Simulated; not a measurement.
# SnCs2I6, BLYP: a self-consistent calculation at fixed positions

Program: an electronic-structure code (development build), plane waves with its own PAW datasets. The cell is a known structure type with other elements put in, at an estimated volume. It was generated, and needn't be a real material.

## Input

Lengths are in Å, energies in eV and positions fractional. Keys for the starting density, mixing and convergence are left out.

```yaml
crystal:
  lattice:
    - [0.0, 5.916436, 5.916436]
    - [5.916436, 0.0, 5.916436]
    - [5.916436, 5.916436, 0.0]
  atoms:
    - { symbol: Sn, position: [0.0, 0.0, 0.0] }
    - { symbol: Cs, position: [0.25, 0.25, 0.25] }
    - { symbol: Cs, position: [0.75, 0.75, 0.75] }
    - { symbol: I, position: [0.755, 0.245, 0.245] }
    - { symbol: I, position: [0.245, 0.755, 0.245] }
    - { symbol: I, position: [0.245, 0.755, 0.755] }
    - { symbol: I, position: [0.755, 0.245, 0.755] }
    - { symbol: I, position: [0.245, 0.245, 0.755] }
    - { symbol: I, position: [0.755, 0.755, 0.245] }
kpoints:
  mp_grid: { grid: [3, 3, 3], shift: [0.0, 0.0, 0.0] }
magnetization:
  spin_polarized: false
scf:
  occupations: { method: fermi_dirac }
  lower_state_search: "off"
hamiltonian:
  pseudopotentials: { kind: paw }
  xc: blyp
basis:
  ecutwfc: 420
```

## Result

- Free energy: -62611.8645 eV per cell, -6956.8738 eV per atom (its zero depends on the PAW datasets)
- Energy extrapolated to zero smearing: -62611.8462 eV per cell
- Valence electrons: 134
- k-points at the start of the run: 4
- Spin: not polarised

Electrons near each atom are the smooth valence density's integral over a sphere (radii in Å: Sn 1.40, Cs 1.40, I 1.40). The spheres may overlap, only waves up to 11 Å⁻¹ are summed, and the values aren't ionic charges.

| Atom | Electrons |
|---|---|
| Sn 1 | 12.10 |
| Cs 2 | 6.65 |
| Cs 3 | 6.65 |
| I 4 | 15.09 |
| I 5 | 15.09 |
| I 6 | 15.09 |
| I 7 | 15.09 |
| I 8 | 15.09 |
| I 9 | 15.09 |

Long-wave Fourier components of the smooth valence density, as its integral over the cell times exp(-iG·r), in electrons:

| h k l | d, Å | Re | Im |
|---|---|---|---|
| 0 1 0 | 6.832 | 15.1 | 0.00 |
| 1 0 0 | 6.832 | 15.1 | 0.00 |
| 0 0 1 | 6.832 | 15.1 | 0.00 |
| 1 1 1 | 6.832 | 15.1 | 0.00 |
| 0 1 1 | 5.916 | 28.1 | 0.00 |
| 1 0 1 | 5.916 | 28.1 | 0.00 |
| 1 1 0 | 5.916 | 28.1 | 0.00 |
| 1 -1 0 | 4.184 | -5.71 | 0.00 |
| 0 1 -1 | 4.184 | -5.71 | 0.00 |
| 1 0 -1 | 4.184 | -5.71 | 0.00 |
| 1 2 1 | 4.184 | -5.71 | 0.00 |
| 2 1 1 | 4.184 | -5.71 | 0.00 |
| 1 1 2 | 4.184 | -5.71 | 0.00 |
| 0 2 1 | 3.568 | 8.48 | 0.00 |

This state isn't known to be the ground state.
